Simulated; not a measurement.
# LiRh, r2SCAN: a self-consistent calculation at fixed positions

Program: an electronic-structure code (development build), plane waves with its own PAW datasets. The cell is a known structure type with other elements put in, at an estimated volume. It was generated, and needn't be a real material.

## Input

Lengths are in Å, energies in eV and positions fractional. Keys for the starting density, mixing and convergence are left out.

```yaml
crystal:
  lattice:
    - [2.971768, 0.0, 0.0]
    - [0.0, 2.971768, 0.0]
    - [0.0, 0.0, 2.971768]
  atoms:
    - { symbol: Li, position: [0.0, 0.0, 0.0] }
    - { symbol: Rh, position: [0.5, 0.5, 0.5] }
kpoints:
  mp_grid: { grid: [6, 6, 6], shift: [0.0, 0.0, 0.0] }
magnetization:
  spin_polarized: false
scf:
  occupations: { method: fermi_dirac }
  lower_state_search: "off"
hamiltonian:
  pseudopotentials: { kind: paw }
  xc: r2scan
basis:
  ecutwfc: 500
```

## Result

- Free energy: -6620.1985 eV per cell, -3310.0992 eV per atom (its zero depends on the PAW datasets)
- Energy extrapolated to zero smearing: -6620.1513 eV per cell
- Valence electrons: 20
- k-points at the start of the run: 20
- Spin: not polarised

Electrons near each atom are the smooth valence density's integral over a sphere (radii in Å: Li 1.40, Rh 1.40). The spheres may overlap, only waves up to 11 Å⁻¹ are summed, and the values aren't ionic charges.

| Atom | Electrons |
|---|---|
| Li 1 | 3.34 |
| Rh 2 | 16.11 |

Long-wave Fourier components of the smooth valence density, as the integral over the cell of the density times exp(-iG·r), in electrons:

| h k l | d, Å | Re | Im |
|---|---|---|---|
| 0 0 1 | 2.972 | -8.74 | 0.00 |
| 0 1 0 | 2.972 | -8.74 | 0.00 |
| 1 0 0 | 2.972 | -8.74 | 0.00 |
| 0 1 1 | 2.101 | 8.72 | 0.00 |
| 0 1 -1 | 2.101 | 8.72 | 0.00 |
| 1 0 1 | 2.101 | 8.72 | 0.00 |
| 1 0 -1 | 2.101 | 8.72 | 0.00 |
| 1 1 0 | 2.101 | 8.72 | 0.00 |
| 1 -1 0 | 2.101 | 8.72 | 0.00 |
| 1 1 1 | 1.716 | -3.77 | 0.00 |
| 1 1 -1 | 1.716 | -3.77 | 0.00 |
| 1 -1 1 | 1.716 | -3.77 | 0.00 |
| 1 -1 -1 | 1.716 | -3.77 | 0.00 |
| 0 0 2 | 1.486 | 4.91 | 0.00 |

This state isn't known to be the ground state.
